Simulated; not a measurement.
# Sn2Ir3LuTlAlF4, r2SCAN: a self-consistent calculation at fixed positions

Program: an electronic-structure code (development build), plane waves with its own PAW datasets. The cell is a stack of two films. It was generated, and needn't be a real material.

## Input

Lengths are in Å, energies in eV and positions fractional. Keys for the starting density, mixing and convergence are left out.

```yaml
crystal:
  lattice:
    - [3.516186, -0.03606, -0.069494]
    - [0.049938, -4.814822, 0.056419]
    - [-0.23089, -0.135355, 11.899723]
  atoms:
    - { symbol: Sn, position: [0.764911, 0.147757, 0.527962] }
    - { symbol: Sn, position: [0.774293, 0.179212, 0.142801] }
    - { symbol: Ir, position: [0.298409, 0.919669, 0.057075] }
    - { symbol: Ir, position: [0.293488, 0.427185, 0.052695] }
    - { symbol: Ir, position: [0.240451, 0.198874, 0.340948] }
    - { symbol: Lu, position: [0.802537, 0.685576, 0.327768] }
    - { symbol: Tl, position: [0.430151, 0.029626, 0.723143] }
    - { symbol: Al, position: [0.928654, 0.514424, 0.922902] }
    - { symbol: F, position: [0.386657, 0.507485, 0.92327] }
    - { symbol: F, position: [0.910087, 0.987846, 0.928497] }
    - { symbol: F, position: [0.868522, 0.519761, 0.806648] }
    - { symbol: F, position: [0.958366, 0.525522, 0.635196] }
kpoints:
  mp_grid: { grid: [5, 4, 2], shift: [0.5, 0.5, 0.5] }
magnetization:
  spin_polarized: false
scf:
  occupations: { method: fermi_dirac, width: 0.0199 }
  lower_state_search: "off"
hamiltonian:
  pseudopotentials: { kind: paw }
  xc: r2scan
basis:
  ecutwfc: 500
```

## Result

- Free energy: -77892.9250 eV per cell, -6491.0771 eV per atom (its zero depends on the PAW datasets)
- Energy extrapolated to zero smearing: -77892.9225 eV per cell
- Valence electrons: 148
- k-points at the start of the run: 20
- Spin: not polarised

Electrons near each atom are the smooth valence density's integral over a sphere (radii in Å: Sn 1.40, Ir 1.40, Lu 1.40, Tl 1.40, Al 1.40, F 0.96). The spheres may overlap, only waves up to 11 Å⁻¹ are summed, and the values aren't ionic charges.

| Atom | Electrons |
|---|---|
| Sn 1 | 12.20 |
| Sn 2 | 13.20 |
| Ir 3 | 16.68 |
| Ir 4 | 18.08 |
| Ir 5 | 15.94 |
| Lu 6 | 22.77 |
| Tl 7 | 11.25 |
| Al 8 | 7.26 |
| F 9 | 7.30 |
| F 10 | 6.76 |
| F 11 | 6.97 |
| F 12 | 6.66 |

Long-wave Fourier components of the smooth valence density, as its integral over the cell times exp(-iG·r), in electrons:

| h k l | d, Å | Re | Im |
|---|---|---|---|
| 0 0 1 | 11.890 | 16.2 | -23.1 |
| 0 0 2 | 5.945 | 5.47 | 3.45 |
| 0 1 0 | 4.813 | 2.73 | -11.0 |
| 0 1 1 | 4.499 | -2.68 | 0.27 |
| 0 1 -1 | 4.425 | -2.96 | 2.75 |
| 0 0 3 | 3.963 | 33.2 | -14.9 |
| 0 1 2 | 3.785 | -11.5 | -19.9 |
| 0 1 -2 | 3.698 | 19.1 | 1.61 |
| 1 0 0 | 3.514 | 6.36 | 4.40 |
| 1 0 -1 | 3.406 | -11.4 | -21.5 |
| 1 0 1 | 3.334 | -6.61 | -27.3 |
| 0 1 3 | 3.096 | -12.6 | 10.7 |
| 1 0 -2 | 3.079 | 3.64 | -22.2 |
| 0 1 -3 | 3.025 | -3.40 | 25.3 |

This state isn't known to be the ground state.
